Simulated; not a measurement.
# Zn2Cd2Br2S4, HSE06: a self-consistent calculation at fixed positions

Program: an electronic-structure code (development build), plane waves with its own PAW datasets. The cell is a known structure type with other elements put in, at an estimated volume. It was generated, and needn't be a real material.

## Input

Lengths are in Å, energies in eV and positions fractional. Keys for the starting density, mixing and convergence are left out.

```yaml
crystal:
  lattice:
    - [0.0, 3.853664, 0.0]
    - [6.232427, -1.926832, 0.0]
    - [0.171907, 0.0, -9.204157]
  atoms:
    - { symbol: Zn, position: [0.28313, 0.56626, 0.30409] }
    - { symbol: Zn, position: [0.71687, 0.43374, 0.69591] }
    - { symbol: Cd, position: [0.0, 0.0, 0.5] }
    - { symbol: Cd, position: [0.0, 0.0, 0.0] }
    - { symbol: Br, position: [0.63792, 0.27584, 0.0724] }
    - { symbol: Br, position: [0.36208, 0.72416, 0.9276] }
    - { symbol: S, position: [0.9196, 0.8392, 0.2559] }
    - { symbol: S, position: [0.0804, 0.1608, 0.7441] }
    - { symbol: S, position: [0.3567, 0.7134, 0.5534] }
    - { symbol: S, position: [0.6433, 0.2866, 0.4466] }
kpoints:
  mp_grid: { grid: [3, 2, 1], shift: [0, 0, 0] }
magnetization:
  spin_polarized: false
scf:
  occupations: { method: fermi_dirac }
hamiltonian:
  pseudopotentials: { kind: paw }
  xc: hse06
basis:
  ecutwfc: 420
```

## Result

The hybrid ran on the mesh above. Its free energy and density were then corrected to a 5×3×2 mesh, by adding the change that a PBE run showed between the two meshes.

- Free energy: -32336.6329 eV per cell, -3233.6633 eV per atom (its zero depends on the PAW datasets)
- Valence electrons: 102
- k-points at the start of the run: 4
- Spin: not polarised

Electrons near each atom are the smooth valence density's integral over a sphere (radii in Å: Zn 1.40, Cd 1.40, Br 1.40, S 1.32). The spheres may overlap, only waves up to 11 Å⁻¹ are summed, and the values aren't ionic charges.

| Atom | Electrons |
|---|---|
| Zn 1 | 10.82 |
| Zn 2 | 10.82 |
| Cd 3 | 18.80 |
| Cd 4 | 18.77 |
| Br 5 | 6.10 |
| Br 6 | 6.10 |
| S 7 | 5.28 |
| S 8 | 5.28 |
| S 9 | 5.19 |
| S 10 | 5.19 |

Long-wave Fourier components of the smooth valence density, as its integral over the cell times exp(-iG·r), in electrons:

| h k l | d, Å | Re | Im |
|---|---|---|---|
| 0 0 1 | 9.204 | -6.94 | 0.00 |
| 0 1 0 | 6.231 | 17.4 | 0.00 |
| 0 1 1 | 5.205 | 14.8 | 0.00 |
| 0 1 -1 | 5.116 | -1.65 | 0.00 |
| 0 0 2 | 4.602 | 21.6 | 0.00 |
| 0 1 2 | 3.735 | 30.4 | 0.00 |
| 1 0 0 | 3.682 | 22.9 | 0.00 |
| 1 -1 0 | 3.682 | 22.9 | 0.00 |
| 0 1 -2 | 3.669 | 44.3 | 0.00 |
| 1 0 1 | 3.425 | -8.62 | 0.00 |
| 1 -1 -1 | 3.425 | -8.61 | 0.00 |
| 1 0 -1 | 3.412 | 9.87 | 0.00 |
| 1 -1 1 | 3.412 | 9.88 | 0.00 |
| 0 2 0 | 3.116 | 25.7 | 0.00 |

This state isn't known to be the ground state.
